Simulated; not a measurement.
# Mo6Si2, PBEsol with spin-orbit coupling: a self-consistent calculation at fixed positions

Program: an electronic-structure code (development build), plane waves with its own PAW datasets. The cell matches entry 1538778 of the Crystallography Open Database, at 1.026 times its volume per atom.

## Input

Lengths are in Å, energies in eV and positions fractional. Keys for the starting density, mixing and convergence are left out.

```yaml
crystal:
  lattice:
    - [4.927869, 0.0, 0.0]
    - [0.0, 4.927869, 0.0]
    - [0.0, 0.0, 4.927869]
  atoms:
    - { symbol: Mo, position: [0.25, 0.0, 0.5] }
    - { symbol: Mo, position: [0.5, 0.75, 0.0] }
    - { symbol: Mo, position: [0.75, 0.0, 0.5] }
    - { symbol: Mo, position: [0.5, 0.25, 0.0] }
    - { symbol: Mo, position: [0.0, 0.5, 0.75] }
    - { symbol: Mo, position: [0.0, 0.5, 0.25] }
    - { symbol: Si, position: [0.0, 0.0, 0.0] }
    - { symbol: Si, position: [0.5, 0.5, 0.5] }
kpoints:
  mp_grid: { grid: [4, 4, 4], shift: [0.5, 0.5, 0.5] }
magnetization:
  noncollinear: true
  spin_orbit: true
scf:
  occupations: { method: fermi_dirac }
hamiltonian:
  pseudopotentials: { kind: paw_fr }
  xc: pbesol
basis:
  ecutwfc: 420
```

## Result

- Free energy: -30637.6599 eV per cell, -3829.7075 eV per atom (its zero depends on the PAW datasets)
- Energy extrapolated to zero smearing: -30637.6052 eV per cell
- Valence electrons: 92
- k-points at the start of the run: 4
- Spin: spinor wavefunctions, with every site's spin moment under 0.01 μB

Electrons near each atom are the smooth valence density's integral over a sphere (radii in Å: Mo 1.40, Si 1.40). The spheres may overlap, only waves up to 11 Å⁻¹ are summed, and the values aren't ionic charges.

| Atom | Electrons |
|---|---|
| Mo 1 | 12.94 |
| Mo 2 | 12.94 |
| Mo 3 | 12.94 |
| Mo 4 | 12.94 |
| Mo 5 | 12.94 |
| Mo 6 | 12.94 |
| Si 7 | 3.68 |
| Si 8 | 3.68 |

Long-wave Fourier components of the smooth valence density, as its integral over the cell times exp(-iG·r), in electrons:

| h k l | d, Å | Re | Im |
|---|---|---|---|
| 0 1 1 | 3.485 | -14.7 | 0.00 |
| 0 1 -1 | 3.485 | -14.7 | 0.00 |
| 1 0 1 | 3.485 | -14.7 | 0.00 |
| 1 0 -1 | 3.485 | -14.7 | 0.00 |
| 1 1 0 | 3.485 | -14.7 | 0.00 |
| 1 -1 0 | 3.485 | -14.7 | 0.00 |
| 0 0 2 | 2.464 | 13.2 | 0.00 |
| 0 2 0 | 2.464 | 13.2 | 0.00 |
| 2 0 0 | 2.464 | 13.2 | 0.00 |
| 0 1 2 | 2.204 | 20.4 | 0.00 |
| 0 1 -2 | 2.204 | 20.4 | 0.00 |
| 0 2 1 | 2.204 | -20.4 | 0.00 |
| 0 2 -1 | 2.204 | -20.4 | 0.00 |
| 1 0 2 | 2.204 | -20.4 | 0.00 |

This state isn't known to be the ground state.
